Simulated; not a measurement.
# Ni2SeCl6, PBE: a self-consistent calculation at fixed positions

Program: an electronic-structure code (development build), plane waves with its own PAW datasets. The cell is a known structure type with other elements put in, at an estimated volume. It was generated, and needn't be a real material.

## Input

Lengths are in Å, energies in eV and positions fractional. Keys for the starting density, mixing and convergence are left out.

```yaml
crystal:
  lattice:
    - [0.0, 5.003412, 5.003412]
    - [5.003412, 0.0, 5.003412]
    - [5.003412, 5.003412, 0.0]
  atoms:
    - { symbol: Ni, position: [0.25, 0.25, 0.25] }
    - { symbol: Ni, position: [0.75, 0.75, 0.75] }
    - { symbol: Se, position: [0.5, 0.5, 0.5] }
    - { symbol: Cl, position: [0.2863, 0.7137, 0.2863] }
    - { symbol: Cl, position: [0.2863, 0.7137, 0.7137] }
    - { symbol: Cl, position: [0.7137, 0.2863, 0.7137] }
    - { symbol: Cl, position: [0.7137, 0.2863, 0.2863] }
    - { symbol: Cl, position: [0.2863, 0.2863, 0.7137] }
    - { symbol: Cl, position: [0.7137, 0.7137, 0.2863] }
kpoints:
  mp_grid: { grid: [3, 3, 3], shift: [0.0, 0.0, 0.0] }
magnetization:
  spin_polarized: false
scf:
  occupations: { method: fermi_dirac, width: 0.0147 }
  lower_state_search: "off"
hamiltonian:
  pseudopotentials: { kind: paw }
  xc: pbe
total_charge: -2
basis:
  ecutwfc: 420
```

## Result

- Free energy: -23609.3536 eV per cell, -2623.2615 eV per atom (its zero depends on the PAW datasets)
- Energy extrapolated to zero smearing: -23609.3296 eV per cell
- Valence electrons: 96
- k-points at the start of the run: 4
- Spin: not polarised

Electrons near each atom are the smooth valence density's integral over a sphere (radii in Å: Ni 1.38, Se 1.40, Cl 1.28). The spheres may overlap, only waves up to 11 Å⁻¹ are summed, and the values aren't ionic charges.

| Atom | Electrons |
|---|---|
| Ni 1 | 16.96 |
| Ni 2 | 16.96 |
| Se 3 | 16.33 |
| Cl 4 | 6.39 |
| Cl 5 | 6.39 |
| Cl 6 | 6.39 |
| Cl 7 | 6.39 |
| Cl 8 | 6.39 |
| Cl 9 | 6.39 |

Long-wave Fourier components of the smooth valence density, as its integral over the cell times exp(-iG·r), in electrons:

| h k l | d, Å | Re | Im |
|---|---|---|---|
| 0 0 1 | 5.777 | -21.9 | 0.00 |
| 0 1 0 | 5.777 | -21.9 | 0.00 |
| 1 0 0 | 5.777 | -21.9 | 0.00 |
| 1 1 1 | 5.777 | -21.9 | 0.00 |
| 0 1 1 | 5.003 | -6.80 | 0.00 |
| 1 0 1 | 5.003 | -6.80 | 0.00 |
| 1 1 0 | 5.003 | -6.80 | 0.00 |
| 0 1 -1 | 3.538 | 34.0 | 0.00 |
| 1 0 -1 | 3.538 | 34.0 | 0.00 |
| 1 1 2 | 3.538 | 34.0 | 0.00 |
| 1 2 1 | 3.538 | 34.0 | 0.00 |
| 1 -1 0 | 3.538 | 34.0 | 0.00 |
| 2 1 1 | 3.538 | 34.0 | 0.00 |
| 0 1 2 | 3.017 | -9.40 | 0.00 |

This state isn't known to be the ground state.
